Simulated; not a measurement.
# Sr2F2Hg2S4, r2SCAN: a self-consistent calculation at fixed positions

Program: an electronic-structure code (development build), plane waves with its own PAW datasets. The cell is a known structure type with other elements put in, at an estimated volume. It was generated, and needn't be a real material.

## Input

Lengths are in Å, energies in eV and positions fractional. Keys for the starting density, mixing and convergence are left out.

```yaml
crystal:
  lattice:
    - [3.995652, 0.0, 0.0]
    - [0.0, 3.995652, 0.0]
    - [0.0, 0.0, 13.531734]
  atoms:
    - { symbol: Sr, position: [0.25, 0.25, 0.1025] }
    - { symbol: Sr, position: [0.75, 0.75, 0.8975] }
    - { symbol: F, position: [0.75, 0.25, 0.0] }
    - { symbol: F, position: [0.25, 0.75, 0.0] }
    - { symbol: Hg, position: [0.25, 0.25, 0.6286] }
    - { symbol: Hg, position: [0.75, 0.75, 0.3714] }
    - { symbol: S, position: [0.25, 0.25, 0.379] }
    - { symbol: S, position: [0.75, 0.75, 0.621] }
    - { symbol: S, position: [0.25, 0.25, 0.811] }
    - { symbol: S, position: [0.75, 0.75, 0.189] }
kpoints:
  mp_grid: { grid: [5, 5, 2], shift: [0.5, 0.5, 0.5] }
magnetization:
  spin_polarized: false
scf:
  occupations: { method: fermi_dirac, width: 0.024 }
  lower_state_search: "off"
hamiltonian:
  pseudopotentials: { kind: paw }
  xc: r2scan
basis:
  ecutwfc: 500
```

## Result

- Free energy: -40018.1794 eV per cell, -4001.8179 eV per atom (its zero depends on the PAW datasets)
- Energy extrapolated to zero smearing: -40018.1586 eV per cell
- Valence electrons: 98
- k-points at the start of the run: 6
- Spin: not polarised

Electrons near each atom are the smooth valence density's integral over a sphere (radii in Å: Sr 1.40, F 0.96, Hg 1.40, S 1.32). The spheres may overlap, only waves up to 11 Å⁻¹ are summed, and the values aren't ionic charges.

| Atom | Electrons |
|---|---|
| Sr 1 | 8.08 |
| Sr 2 | 8.08 |
| F 3 | 6.77 |
| F 4 | 6.77 |
| Hg 5 | 18.43 |
| Hg 6 | 18.43 |
| S 7 | 5.05 |
| S 8 | 5.05 |
| S 9 | 5.28 |
| S 10 | 5.28 |

Long-wave Fourier components of the smooth valence density, as its integral over the cell times exp(-iG·r), in electrons:

| h k l | d, Å | Re | Im |
|---|---|---|---|
| 0 0 1 | 13.532 | -1.84 | 0.00 |
| 0 0 2 | 6.766 | 9.43 | 0.00 |
| 0 0 3 | 4.511 | 29.5 | 0.00 |
| 0 1 1 | 3.832 | 16.0 | 0.00 |
| 0 1 -1 | 3.832 | -16.0 | 0.00 |
| 1 0 1 | 3.832 | 16.0 | 0.00 |
| 1 0 -1 | 3.832 | -16.0 | 0.00 |
| 0 1 2 | 3.441 | -27.0 | 0.00 |
| 0 1 -2 | 3.441 | 27.0 | 0.00 |
| 1 0 2 | 3.441 | -27.0 | 0.00 |
| 1 0 -2 | 3.441 | 27.0 | 0.00 |
| 0 0 4 | 3.383 | -30.2 | 0.00 |
| 0 1 3 | 2.991 | 1.58 | 0.00 |
| 0 1 -3 | 2.991 | -1.58 | 0.00 |

This state isn't known to be the ground state.
